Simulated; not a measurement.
# Cd4Na4O6, r2SCAN: a self-consistent calculation at fixed positions

Program: an electronic-structure code (development build), plane waves with its own PAW datasets. The cell is a known structure type with other elements put in, then strained and with its atoms displaced. It was generated, and needn't be a real material.

## Input

Lengths are in Å, energies in eV and positions fractional. Keys for the starting density, mixing and convergence are left out.

```yaml
crystal:
  lattice:
    - [5.992328, 0.245875, 0.041487]
    - [0.251452, 6.118916, -0.063205]
    - [-2.766287, -0.170458, 5.747214]
  atoms:
    - { symbol: Cd, position: [0.325402, 0.131984, 0.035849] }
    - { symbol: Cd, position: [0.674417, 0.613731, 0.409417] }
    - { symbol: Cd, position: [0.665496, 0.874956, 0.914086] }
    - { symbol: Cd, position: [0.315094, 0.383613, 0.530711] }
    - { symbol: Na, position: [0.130093, 0.852472, 0.404535] }
    - { symbol: Na, position: [0.854148, 0.35678, 0.08382] }
    - { symbol: Na, position: [0.876335, 0.20948, 0.599486] }
    - { symbol: Na, position: [0.13333, 0.649733, 0.902734] }
    - { symbol: O, position: [0.311593, 0.390675, 0.187385] }
    - { symbol: O, position: [0.639015, 0.892661, 0.291993] }
    - { symbol: O, position: [0.623673, 0.611912, 0.766488] }
    - { symbol: O, position: [0.40714, 0.085926, 0.768534] }
    - { symbol: O, position: [0.001763, 0.973539, 0.042655] }
    - { symbol: O, position: [0.021928, 0.552195, 0.518829] }
kpoints:
  mp_grid: { grid: [4, 3, 3], shift: [0.0, 0.0, 0.0] }
magnetization:
  spin_polarized: false
scf:
  occupations: { method: fermi_dirac }
  lower_state_search: "off"
hamiltonian:
  pseudopotentials: { kind: paw }
  xc: r2scan
basis:
  ecutwfc: 500
```

## Result

- Free energy: -42434.6625 eV per cell, -3031.0473 eV per atom (its zero depends on the PAW datasets)
- Energy extrapolated to zero smearing: -42434.6527 eV per cell
- Valence electrons: 152
- k-points at the start of the run: 19
- Spin: not polarised

Electrons near each atom are the smooth valence density's integral over a sphere (radii in Å: Cd 1.40, Na 1.40, O 0.95). The spheres may overlap, only waves up to 11 Å⁻¹ are summed, and the values aren't ionic charges.

| Atom | Electrons |
|---|---|
| Cd 1 | 19.45 |
| Cd 2 | 19.38 |
| Cd 3 | 19.86 |
| Cd 4 | 19.00 |
| Na 5 | 8.39 |
| Na 6 | 8.29 |
| Na 7 | 8.25 |
| Na 8 | 8.40 |
| O 9 | 5.74 |
| O 10 | 5.69 |
| O 11 | 5.74 |
| O 12 | 5.78 |
| O 13 | 5.69 |
| O 14 | 5.81 |

Long-wave Fourier components of the smooth valence density, as its integral over the cell times exp(-iG·r), in electrons:

| h k l | d, Å | Re | Im |
|---|---|---|---|
| 0 1 0 | 6.103 | -4.09 | 1.74 |
| 0 0 1 | 5.765 | 2.41 | -0.60 |
| 1 0 0 | 5.409 | -13.6 | -1.73 |
| 1 0 -1 | 5.201 | -1.98 | 1.92 |
| 0 1 -1 | 4.235 | 37.1 | -6.50 |
| 1 1 0 | 4.186 | -33.8 | 0.40 |
| 0 1 1 | 4.148 | 36.6 | 1.80 |
| 1 1 -1 | 4.128 | -10.2 | 3.35 |
| 1 -1 0 | 3.923 | 25.9 | 0.08 |
| 1 -1 -1 | 3.808 | -3.03 | 5.71 |
| 1 0 1 | 3.305 | -3.69 | -3.52 |
| 1 0 -2 | 3.163 | 28.4 | -0.78 |
| 0 2 0 | 3.051 | 4.05 | 2.57 |
| 2 0 -1 | 2.985 | 0.57 | -2.58 |

This state isn't known to be the ground state.
